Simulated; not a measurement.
# Hg2I2O11H6B, a composed functional: a self-consistent calculation at fixed positions

Program: an electronic-structure code (development build), plane waves with its own PAW datasets. The cell is a crystal's, with a point defect. It was generated, and needn't be a real material.

## Input

Lengths are in Å, energies in eV and positions fractional. Keys for the starting density, mixing and convergence are left out.

```yaml
crystal:
  lattice:
    - [7.225587, -4.919371, 0.069323]
    - [2.246987, 4.802351, 0.017887]
    - [1.317149, 1.972449, 4.793635]
  atoms:
    - { symbol: Hg, position: [2.0e-06, 0.002176, 0.999981] }
    - { symbol: Hg, position: [0.500159, 0.495073, 0.003604] }
    - { symbol: I, position: [0.258138, 0.780544, 0.48335] }
    - { symbol: I, position: [0.760099, 0.279289, 0.483617] }
    - { symbol: O, position: [0.392167, 0.81105, 0.737448] }
    - { symbol: O, position: [0.889762, 0.316464, 0.736214] }
    - { symbol: O, position: [0.272344, 0.158606, 0.321138] }
    - { symbol: O, position: [0.769805, 0.669922, 0.319904] }
    - { symbol: O, position: [0.252815, 0.384404, 0.671365] }
    - { symbol: O, position: [0.754125, 0.884568, 0.669212] }
    - { symbol: H, position: [0.3444, 0.471909, 0.705014] }
    - { symbol: H, position: [0.843952, 0.98278, 0.69827] }
    - { symbol: O, position: [0.135304, 0.718313, 0.238474] }
    - { symbol: O, position: [0.638284, 0.217986, 0.241875] }
    - { symbol: O, position: [0.431479, 0.774569, 0.273441] }
    - { symbol: B, position: [0.932072, 0.274166, 0.275834] }
    - { symbol: H, position: [0.466174, 0.73624, 0.45224] }
    - { symbol: H, position: [0.97185, 0.23851, 0.452624] }
    - { symbol: O, position: [0.090996, 0.757473, 0.699556] }
    - { symbol: O, position: [0.584276, 0.255882, 0.703073] }
    - { symbol: H, position: [0.107377, 0.652545, 0.881647] }
    - { symbol: H, position: [0.607965, 0.157517, 0.88228] }
kpoints:
  mp_grid: { grid: [2, 4, 4], shift: [0.0, 0.5, 0.0] }
magnetization:
  spin_polarized: false
scf:
  occupations: { method: fermi_dirac, width: 0.0103 }
  lower_state_search: "off"
hamiltonian:
  pseudopotentials: { kind: paw }
  xc: { exchange: { b88: 0.79, rpbe: 0.21 }, correlation: lda }
basis:
  ecutwfc: 420
```

## Result

- Free energy: -49639.0244 eV per cell, -2256.3193 eV per atom (its zero depends on the PAW datasets)
- Energy extrapolated to zero smearing: -49639.0229 eV per cell
- Valence electrons: 149
- k-points at the start of the run: 16
- Spin: not polarised

Electrons near each atom are the smooth valence density's integral over a sphere (radii in Å: Hg 1.40, I 1.40, O 0.95, H 0.66, B 1.15). The spheres may overlap, only waves up to 11 Å⁻¹ are summed, and the values aren't ionic charges.

| Atom | Electrons |
|---|---|
| Hg 1 | 18.69 |
| Hg 2 | 18.68 |
| I 3 | 17.37 |
| I 4 | 17.32 |
| O 5 | 5.83 |
| O 6 | 5.83 |
| O 7 | 5.79 |
| O 8 | 5.73 |
| O 9 | 6.00 |
| O 10 | 6.00 |
| H 11 | 1.30 |
| H 12 | 1.30 |
| O 13 | 5.86 |
| O 14 | 5.89 |
| O 15 | 5.97 |
| B 16 | 3.39 |
| H 17 | 1.18 |
| H 18 | 1.11 |
| O 19 | 6.08 |
| O 20 | 6.02 |
| H 21 | 1.23 |
| H 22 | 1.23 |

Long-wave Fourier components of the smooth valence density, as its integral over the cell times exp(-iG·r), in electrons:

| h k l | d, Å | Re | Im |
|---|---|---|---|
| 1 0 0 | 8.600 | -2.75 | -1.32 |
| 0 0 1 | 4.782 | -9.03 | 1.11 |
| 0 1 0 | 4.681 | 0.82 | 2.32 |
| 0 1 1 | 4.500 | 2.87 | -1.62 |
| 1 -1 0 | 4.460 | -6.34 | -3.69 |
| 1 0 1 | 4.335 | -1.01 | 3.20 |
| 2 0 0 | 4.300 | -3.27 | 2.76 |
| 1 -1 -1 | 4.151 | 57.3 | 1.15 |
| 1 0 -1 | 4.040 | 1.07 | -2.90 |
| 1 1 1 | 3.842 | 1.60 | 6.21 |
| 1 1 0 | 3.833 | 53.4 | -0.84 |
| 2 -1 0 | 3.494 | 1.89 | -0.69 |
| 2 0 1 | 3.338 | 49.5 | -0.22 |
| 2 -1 -1 | 3.267 | 1.85 | 2.63 |

This state isn't known to be the ground state.
